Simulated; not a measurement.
# SeCs2Br6, PBE: a self-consistent calculation at fixed positions

Program: an electronic-structure code (development build), plane waves with its own PAW datasets. The cell is a known structure type with other elements put in, then strained and with its atoms displaced. It was generated, and needn't be a real material.

## Input

Lengths are in Å, energies in eV and positions fractional. Keys for the starting density, mixing and convergence are left out.

```yaml
crystal:
  lattice:
    - [0.0013, 5.330367, 5.404261]
    - [5.367528, -0.01539, 5.420951]
    - [5.321222, 5.300751, 0.030916]
  atoms:
    - { symbol: Se, position: [0.017963, 0.99412, 0.006633] }
    - { symbol: Cs, position: [0.257861, 0.255117, 0.259994] }
    - { symbol: Cs, position: [0.755432, 0.754126, 0.746942] }
    - { symbol: Br, position: [0.771229, 0.213279, 0.223192] }
    - { symbol: Br, position: [0.241819, 0.771637, 0.219032] }
    - { symbol: Br, position: [0.206324, 0.758543, 0.794419] }
    - { symbol: Br, position: [0.776415, 0.227523, 0.76585] }
    - { symbol: Br, position: [0.253904, 0.235864, 0.743932] }
    - { symbol: Br, position: [0.754889, 0.774055, 0.24922] }
kpoints:
  mp_grid: { grid: [3, 3, 3], shift: [0.5, 0.0, 0.0] }
magnetization:
  spin_polarized: false
scf:
  occupations: { method: cold, width: 0.1963 }
  lower_state_search: "off"
hamiltonian:
  pseudopotentials: { kind: paw }
  xc: pbe
basis:
  ecutwfc: 420
```

## Result

- Free energy: -33517.3295 eV per cell, -3724.1477 eV per atom (its zero depends on the PAW datasets)
- Energy extrapolated to zero smearing: -33517.3295 eV per cell
- Valence electrons: 76
- k-points at the start of the run: 14
- Spin: not polarised

Electrons near each atom are the smooth valence density's integral over a sphere (radii in Å: Se 1.40, Cs 1.40, Br 1.40). The spheres may overlap, only waves up to 11 Å⁻¹ are summed, and the values aren't ionic charges.

| Atom | Electrons |
|---|---|
| Se 1 | 15.11 |
| Cs 2 | 6.69 |
| Cs 3 | 6.69 |
| Br 4 | 6.17 |
| Br 5 | 6.15 |
| Br 6 | 6.14 |
| Br 7 | 6.09 |
| Br 8 | 6.05 |
| Br 9 | 6.05 |

Long-wave Fourier components of the smooth valence density, as its integral over the cell times exp(-iG·r), in electrons:

| h k l | d, Å | Re | Im |
|---|---|---|---|
| 0 1 0 | 6.213 | 18.7 | 0.57 |
| 1 1 1 | 6.189 | 19.5 | -1.44 |
| 1 0 0 | 6.188 | 17.6 | -1.40 |
| 0 0 1 | 6.142 | 17.6 | -0.53 |
| 1 1 0 | 5.397 | 12.0 | 1.56 |
| 0 1 1 | 5.343 | 12.7 | 0.66 |
| 1 0 1 | 5.323 | 12.3 | -1.15 |
| 1 2 1 | 3.814 | 13.4 | -3.03 |
| 2 1 1 | 3.795 | 12.4 | -1.53 |
| 1 -1 0 | 3.787 | 13.2 | -1.27 |
| 0 1 -1 | 3.785 | 12.9 | 2.80 |
| 1 0 -1 | 3.780 | 13.3 | -2.39 |
| 1 1 2 | 3.755 | 13.1 | -3.67 |
| 1 2 0 | 3.256 | 11.3 | -0.22 |

This state isn't known to be the ground state.
